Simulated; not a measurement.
# Zn3Sb2, LDA: a self-consistent calculation at fixed positions

Program: an electronic-structure code (development build), plane waves with its own PAW datasets. The cell is a known structure type with other elements put in, at an estimated volume, with no exact symmetry. It was generated, and needn't be a real material.

## Input

Lengths are in Å, energies in eV and positions fractional. Keys for the starting density, mixing and convergence are left out.

```yaml
crystal:
  lattice:
    - [4.58406459, -0.00077276, 0.00026726]
    - [-2.29270096, 3.97036258, 0.00045845]
    - [0.00042242, 0.00108107, 7.24720935]
  atoms:
    - { symbol: Zn, position: [0.3584, 0.705732, 0.639313] }
    - { symbol: Zn, position: [0.674737, 0.331917, 0.384994] }
    - { symbol: Sb, position: [0.298778, 0.662198, 0.223845] }
    - { symbol: Sb, position: [0.664942, 0.34961, 0.765433] }
    - { symbol: Zn, position: [0.994957, 0.012113, 0.016844] }
kpoints:
  mp_grid: { grid: [5, 5, 3], shift: [0.0, 0.0, 0.5] }
magnetization:
  spin_polarized: false
scf:
  occupations: { method: fermi_dirac }
  lower_state_search: "off"
hamiltonian:
  pseudopotentials: { kind: paw }
  xc: lda
basis:
  ecutwfc: 420
```

## Result

- Free energy: -22408.9372 eV per cell, -4481.7874 eV per atom (its zero depends on the PAW datasets)
- Energy extrapolated to zero smearing: -22408.8976 eV per cell
- Valence electrons: 66
- k-points at the start of the run: 38
- Spin: not polarised

Electrons near each atom are the smooth valence density's integral over a sphere (radii in Å: Zn 1.40, Sb 1.40). The spheres may overlap, only waves up to 11 Å⁻¹ are summed, and the values aren't ionic charges.

| Atom | Electrons |
|---|---|
| Zn 1 | 11.06 |
| Zn 2 | 11.06 |
| Sb 3 | 13.05 |
| Sb 4 | 13.08 |
| Zn 5 | 10.89 |

Long-wave Fourier components of the smooth valence density, as its integral over the cell times exp(-iG·r), in electrons:

| h k l | d, Å | Re | Im |
|---|---|---|---|
| 0 0 1 | 7.247 | -0.90 | 0.13 |
| 1 -1 0 | 3.970 | -12.7 | -0.87 |
| 0 1 0 | 3.970 | -9.80 | 0.58 |
| 1 0 0 | 3.969 | -9.59 | 0.39 |
| 0 0 2 | 3.624 | -11.1 | -3.22 |
| 0 1 1 | 3.482 | 16.8 | -0.32 |
| 1 -1 -1 | 3.482 | 8.70 | 1.43 |
| 1 -1 1 | 3.482 | 20.4 | 3.05 |
| 1 0 1 | 3.482 | 7.68 | -6.70 |
| 0 1 -1 | 3.481 | 8.12 | 0.83 |
| 1 0 -1 | 3.481 | 21.8 | 2.73 |
| 0 1 2 | 2.677 | 33.6 | -5.83 |
| 1 -1 -2 | 2.677 | -0.36 | 0.75 |
| 1 0 2 | 2.676 | -2.27 | 2.34 |

This state isn't known to be the ground state.
